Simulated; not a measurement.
# In2O6B2, r2SCAN: a self-consistent calculation at fixed positions

Program: an electronic-structure code (development build), plane waves with its own PAW datasets. The cell is a slab in vacuum. It was generated, and needn't be a real material.

## Input

Lengths are in Å, energies in eV and positions fractional. Keys for the starting density, mixing and convergence are left out.

```yaml
crystal:
  lattice:
    - [4.710675, 0.0, 0.0]
    - [2.304859, 4.071964, 0.0]
    - [0.0, 0.0, 20.97587393]
  atoms:
    - { symbol: In, position: [0.931481, 0.99319, 0.40522746] }
    - { symbol: In, position: [0.266973, 0.305043, 0.51964825] }
    - { symbol: O, position: [0.657674, 0.217901, 0.58814632] }
    - { symbol: O, position: [0.952221, 0.672446, 0.59104229] }
    - { symbol: O, position: [0.235493, 0.957867, 0.59477255] }
    - { symbol: O, position: [0.947029, 0.308207, 0.47125024] }
    - { symbol: O, position: [0.623713, 0.954937, 0.47288336] }
    - { symbol: O, position: [0.323204, 0.602656, 0.48169575] }
    - { symbol: B, position: [0.966504, 0.938648, 0.59096745] }
    - { symbol: B, position: [0.613714, 0.616549, 0.48063694] }
kpoints:
  mp_grid: { grid: [5, 5, 1], shift: [0.0, 0.0, 0.0] }
magnetization:
  spin_polarized: false
scf:
  occupations: { method: gaussian, width: 0.0108 }
  lower_state_search: "off"
hamiltonian:
  pseudopotentials: { kind: paw }
  xc: r2scan
efield:
  axis: 3
  dipole_correction: true
basis:
  ecutwfc: 500
```

## Result

- Free energy: -14943.6351 eV per cell, -1494.3635 eV per atom (its zero depends on the PAW datasets)
- Energy extrapolated to zero smearing: -14943.6347 eV per cell
- Valence electrons: 68
- k-points at the start of the run: 13
- Spin: not polarised

Electrons near each atom are the smooth valence density's integral over a sphere (radii in Å: In 1.40, O 0.95, B 1.15). The spheres may overlap, only waves up to 11 Å⁻¹ are summed, and the values aren't ionic charges.

| Atom | Electrons |
|---|---|
| In 1 | 11.49 |
| In 2 | 12.87 |
| O 3 | 5.69 |
| O 4 | 5.82 |
| O 5 | 5.76 |
| O 6 | 5.97 |
| O 7 | 5.84 |
| O 8 | 6.06 |
| B 9 | 5.97 |
| B 10 | 3.91 |

Long-wave Fourier components of the smooth valence density, as the integral over the cell of the density times exp(-iG·r), in electrons:

| h k l | d, Å | Re | Im |
|---|---|---|---|
| 0 0 1 | 20.976 | -61.4 | 2.67 |
| 0 0 2 | 10.488 | 44.0 | -4.24 |
| 0 0 3 | 6.992 | -22.6 | 3.83 |
| 0 0 4 | 5.244 | 4.42 | -1.12 |
| 0 0 5 | 4.195 | 5.76 | -3.30 |
| 1 0 0 | 4.099 | 9.42 | -2.52 |
| 0 1 0 | 4.072 | 9.16 | -5.94 |
| 1 1 0 | 4.056 | 3.27 | 9.63 |
| 1 0 1 | 4.023 | -3.77 | 0.76 |
| 1 0 -1 | 4.023 | -10.6 | 5.66 |
| 0 1 1 | 3.997 | -6.36 | 3.51 |
| 0 1 -1 | 3.997 | -6.90 | 8.84 |
| 1 1 1 | 3.982 | -1.61 | -12.1 |
| 1 1 -1 | 3.982 | -1.25 | -4.70 |

This state isn't known to be the ground state.
